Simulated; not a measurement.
# CH4, PBE: a self-consistent calculation at fixed positions

Program: an electronic-structure code (development build), plane waves with its own PAW datasets. The system is an isolated atom, molecule or cluster in a periodic box.

## Input

Lengths are in Å, energies in eV and positions fractional. Keys for the starting density, mixing and convergence are left out.

```yaml
crystal:
  lattice:
    - [13.08356, 0.0, 0.0]
    - [0.0, 13.063915, 0.0]
    - [0.0, 0.0, 13.216265]
  atoms:
    - { symbol: C, position: [0.521222725, 0.493288393, 0.489543776] }
    - { symbol: H, position: [0.440561002, 0.519186937, 0.502561384] }
    - { symbol: H, position: [0.539831438, 0.458970597, 0.563862677] }
    - { symbol: H, position: [0.525895556, 0.441223506, 0.436137323] }
    - { symbol: H, position: [0.559438998, 0.558776494, 0.480281544] }
kpoints:
  mp_grid: { grid: [1, 1, 1], shift: [0.0, 0.0, 0.0] }
magnetization:
  spin_polarized: false
scf:
  occupations: { method: fermi_dirac, width: 0.0317 }
  lower_state_search: "off"
hamiltonian:
  pseudopotentials: { kind: paw }
  xc: pbe
basis:
  ecutwfc: 420
```

## Result

- Free energy: -315.1951 eV per cell, -63.0390 eV per atom (its zero depends on the PAW datasets)
- Energy extrapolated to zero smearing: -315.1951 eV per cell
- Valence electrons: 8
- k-points at the start of the run: 1
- Spin: not polarised

Electrons near each atom are the smooth valence density's integral over a sphere (radii in Å: C 1.06, H 0.66). The spheres may overlap, only waves up to 11 Å⁻¹ are summed, and the values aren't ionic charges.

| Atom | Electrons |
|---|---|
| C 1 | 4.78 |
| H 2 | 0.84 |
| H 3 | 0.85 |
| H 4 | 1.02 |
| H 5 | 0.99 |

Long-wave Fourier components of the smooth valence density, as its integral over the cell times exp(-iG·r), in electrons:

| h k l | d, Å | Re | Im |
|---|---|---|---|
| 0 0 1 | 13.216 | -7.64 | -0.36 |
| 1 0 0 | 13.084 | -7.58 | 0.92 |
| 0 1 0 | 13.064 | -7.63 | -0.30 |
| 1 0 1 | 9.298 | 7.29 | -0.51 |
| 1 0 -1 | 9.298 | 7.20 | -1.21 |
| 0 1 1 | 9.291 | 7.29 | 0.59 |
| 0 1 -1 | 9.291 | 7.30 | -0.08 |
| 1 1 0 | 9.245 | 7.30 | -0.55 |
| 1 -1 0 | 9.245 | 7.19 | -1.16 |
| 1 1 1 | 7.575 | -7.00 | 0.24 |
| 1 1 -1 | 7.575 | -6.93 | 0.86 |
| 1 -1 1 | 7.575 | -6.92 | 0.73 |
| 1 -1 -1 | 7.575 | -6.82 | 1.41 |
| 0 0 2 | 6.608 | 6.65 | 0.67 |

This state isn't known to be the ground state.
